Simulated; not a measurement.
# P2Ti2Ca, a composed functional: a self-consistent calculation at fixed positions

Program: an electronic-structure code (development build), plane waves with its own PAW datasets. The cell is a known structure type with other elements put in, at an estimated volume. It was generated, and needn't be a real material.

## Input

Lengths are in Å, energies in eV and positions fractional. Keys for the starting density, mixing and convergence are left out.

```yaml
crystal:
  lattice:
    - [0.0, 3.964595, 0.0]
    - [3.964595, 0.0, 0.0]
    - [1.982297, 1.982297, -5.134433]
  atoms:
    - { symbol: P, position: [0.3643, 0.3643, 0.2714] }
    - { symbol: P, position: [0.6357, 0.6357, 0.7286] }
    - { symbol: Ti, position: [0.75, 0.25, 0.5], spin: 1.0 }
    - { symbol: Ti, position: [0.25, 0.75, 0.5], spin: -1.0 }
    - { symbol: Ca, position: [0.0, 0.0, 0.0] }
kpoints:
  mp_grid: { grid: [5, 5, 4], shift: [0, 0, 0] }
magnetization:
  spin_polarized: true
scf:
  occupations: { method: fermi_dirac }
hamiltonian:
  pseudopotentials: { kind: paw }
  xc: { exchange: pbesol, correlation: pbesol, exx: { coeff: 0.381 } }
basis:
  ecutwfc: 420
```

## Result

- Free energy: -8274.8547 eV per cell, -1654.9709 eV per atom (its zero depends on the PAW datasets)
- Energy extrapolated to zero smearing: -8274.8516 eV per cell
- Valence electrons: 44
- k-points at the start of the run: 33
- Spin: collinear
- Total spin moment of the cell: about -1.3 μB

Electrons near each atom are the smooth valence density's integral over a sphere (radii in Å: P 1.39, Ti 1.40, Ca 1.40). The spheres may overlap, only waves up to 11 Å⁻¹ are summed, and the values aren't ionic charges. The spin moments are the program's own, from other spheres that don't overlap.

| Atom | Electrons | Spin moment, μB |
|---|---|---|
| P 1 | 5.15 | 0.01 |
| P 2 | 5.15 | 0.01 |
| Ti 3 | 11.61 | -0.26 |
| Ti 4 | 11.65 | -0.47 |
| Ca 5 | 8.49 | -0.06 |

Long-wave Fourier components of the smooth valence density, as its integral over the cell times exp(-iG·r), in electrons:

| h k l | d, Å | Re | Im |
|---|---|---|---|
| 0 0 1 | 5.134 | -13.1 | 0.00 |
| 0 1 1 | 3.699 | 3.13 | -0.03 |
| 1 0 1 | 3.699 | 3.13 | 0.03 |
| 0 1 0 | 3.699 | 3.13 | 0.03 |
| 1 0 0 | 3.699 | 3.13 | -0.03 |
| 1 -1 0 | 2.803 | -5.39 | 0.00 |
| 1 1 1 | 2.803 | -5.39 | 0.00 |
| 0 1 2 | 2.591 | 7.04 | 0.02 |
| 0 1 -1 | 2.591 | 7.05 | -0.02 |
| 1 0 2 | 2.591 | 7.04 | -0.02 |
| 1 0 -1 | 2.591 | 7.05 | 0.02 |
| 0 0 2 | 2.567 | 15.2 | 0.00 |
| 1 -1 1 | 2.461 | 16.4 | 0.00 |
| 1 -1 -1 | 2.461 | 16.4 | 0.00 |

This state isn't known to be the ground state.
